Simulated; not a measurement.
# Ge2YbFe2, a composed functional +U: a self-consistent calculation at fixed positions

Program: an electronic-structure code (development build), plane waves with its own PAW datasets. The cell is a known structure type with other elements put in, at an estimated volume. It was generated, and needn't be a real material.

## Input

Lengths are in Å, energies in eV and positions fractional. Keys for the starting density, mixing and convergence are left out.

```yaml
crystal:
  lattice:
    - [0.0, 3.97163406, 0.0]
    - [3.97163406, 0.0, 0.0]
    - [1.98581652, 1.98581652, -5.26425179]
  atoms:
    - { symbol: Ge, position: [0.375, 0.375, 0.25] }
    - { symbol: Ge, position: [0.625, 0.625, 0.75] }
    - { symbol: Yb, position: [0.0, 0.0, 0.0] }
    - { symbol: Fe, position: [0.75, 0.25, 0.5] }
    - { symbol: Fe, position: [0.25, 0.75, 0.5] }
kpoints:
  mp_grid: { grid: [5, 5, 4], shift: [0.0, 0.0, 0.5] }
magnetization:
  spin_polarized: false
scf:
  occupations: { method: fermi_dirac, width: 0.032 }
hamiltonian:
  pseudopotentials: { kind: paw }
  xc: { exchange: rpbe, correlation: lda }
  hubbard:
    projectors: all-electron-ortho-atomic
    sites:
      - { species: Fe, l: d, u: 2.58, j: 0.73 }
      - { species: Yb, l: f, u: 7.77, j: 0.49 }
basis:
  ecutwfc: 420
```

## Result

- Free energy: -31584.3214 eV per cell, -6316.8643 eV per atom (its zero depends on the PAW datasets)
- Energy extrapolated to zero smearing: -31584.3095 eV per cell
- Valence electrons: 84
- k-points at the start of the run: 30
- Spin: not polarised

Electrons near each atom are the smooth valence density's integral over a sphere (radii in Å: Ge 1.40, Yb 1.40, Fe 1.40). The spheres may overlap, only waves up to 11 Å⁻¹ are summed, and the values aren't ionic charges.

| Atom | Electrons |
|---|---|
| Ge 1 | 13.36 |
| Ge 2 | 13.36 |
| Yb 3 | 22.18 |
| Fe 4 | 15.90 |
| Fe 5 | 15.90 |

Eigenvalues of the Hubbard occupation matrices (for one spin):

- Yb 3 4f: 0.99 0.99 0.99 0.99 1.00 1.00 1.00
- Fe 4 3d: 0.61 0.64 0.64 0.82 0.85
- Fe 5 3d: 0.61 0.64 0.64 0.82 0.85

Long-wave Fourier components of the smooth valence density, as its integral over the cell times exp(-iG·r), in electrons:

| h k l | d, Å | Re | Im |
|---|---|---|---|
| 0 0 1 | 5.264 | -7.81 | 0.00 |
| 0 1 0 | 3.716 | 3.16 | 0.00 |
| 1 0 0 | 3.716 | 3.16 | 0.00 |
| 0 1 1 | 3.716 | 3.16 | 0.00 |
| 1 0 1 | 3.716 | 3.16 | 0.00 |
| 1 1 1 | 2.808 | 12.5 | 0.00 |
| 1 -1 0 | 2.808 | 12.5 | 0.00 |
| 0 0 2 | 2.632 | 18.4 | 0.00 |
| 0 1 2 | 2.630 | 27.9 | 0.00 |
| 0 1 -1 | 2.630 | 27.9 | 0.00 |
| 1 0 2 | 2.630 | 27.9 | 0.00 |
| 1 0 -1 | 2.630 | 27.9 | 0.00 |
| 1 1 0 | 2.478 | 34.9 | 0.00 |
| 1 -1 1 | 2.478 | 34.9 | 0.00 |

This state isn't known to be the ground state.
